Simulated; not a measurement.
# TmCl2, r2SCAN +U with spin-orbit coupling: a self-consistent calculation at fixed positions

Program: an electronic-structure code (development build), plane waves with its own PAW datasets. The cell is a known structure type with other elements put in, at an estimated volume. It was generated, and needn't be a real material.

## Input

Lengths are in Å, energies in eV and positions fractional. Keys for the starting density, mixing and convergence are left out.

```yaml
crystal:
  lattice:
    - [0.0, 3.35673051, 3.35673051]
    - [3.35673051, 0.0, 3.35673051]
    - [3.35673051, 3.35673051, 0.0]
  atoms:
    - { symbol: Tm, position: [0.0, 0.0, 0.0] }
    - { symbol: Cl, position: [0.25, 0.25, 0.25] }
    - { symbol: Cl, position: [0.75, 0.75, 0.75] }
kpoints:
  mp_grid: { grid: [5, 5, 5], shift: [0.0, 0.0, 0.0] }
magnetization:
  noncollinear: true
  spin_orbit: true
scf:
  occupations: { method: fermi_dirac, width: 0.0259 }
hamiltonian:
  pseudopotentials: { kind: paw_fr }
  xc: r2scan
  hubbard:
    projectors: all-electron-ortho-atomic
    sites: [{ species: Tm, l: f, u: 4.19, j: 0.73 }]
basis:
  ecutwfc: 500
```

## Result

- Free energy: -15072.2144 eV per cell, -5024.0715 eV per atom (its zero depends on the PAW datasets)
- Energy extrapolated to zero smearing: -15072.1967 eV per cell
- Valence electrons: 37
- k-points at the start of the run: 63 (the crystal's symmetry wasn't imposed)
- Spin: spinor wavefunctions, with every site's spin moment under 0.01 μB

Electrons near each atom are the smooth valence density's integral over a sphere (radii in Å: Tm 1.40, Cl 1.28). The spheres may overlap, only waves up to 11 Å⁻¹ are summed, and the values aren't ionic charges.

| Atom | Electrons |
|---|---|
| Tm 1 | 20.82 |
| Cl 2 | 6.29 |
| Cl 3 | 6.29 |

Eigenvalues of the Hubbard occupation matrices (spin and orbital together):

- Tm 1 4f: 0.50 0.50 1.00 1.00 1.00 1.00 1.00 1.00 1.00 1.00 1.00 1.00 1.00 1.00

Long-wave Fourier components of the smooth valence density, as the integral over the cell of the density times exp(-iG·r), in electrons:

| h k l | d, Å | Re | Im |
|---|---|---|---|
| 0 1 0 | 3.876 | 17.9 | 0.00 |
| 1 0 0 | 3.876 | 17.9 | 0.00 |
| 0 0 1 | 3.876 | 17.9 | 0.00 |
| 1 1 1 | 3.876 | 17.9 | 0.00 |
| 1 1 0 | 3.357 | 8.64 | 0.00 |
| 0 1 1 | 3.357 | 8.64 | 0.00 |
| 1 0 1 | 3.357 | 8.64 | 0.00 |
| 1 2 1 | 2.374 | 18.3 | 0.00 |
| 1 -1 0 | 2.374 | 18.3 | 0.00 |
| 2 1 1 | 2.374 | 18.3 | 0.00 |
| 0 1 -1 | 2.374 | 18.3 | 0.00 |
| 1 0 -1 | 2.374 | 18.3 | 0.00 |
| 1 1 2 | 2.374 | 18.3 | 0.00 |
| 1 2 0 | 2.024 | 11.9 | 0.00 |

A later search on this cell and these settings reached a lower state, so the state above isn't the ground state. An open f shell has many self-consistent states, and a run often ends in a higher one.
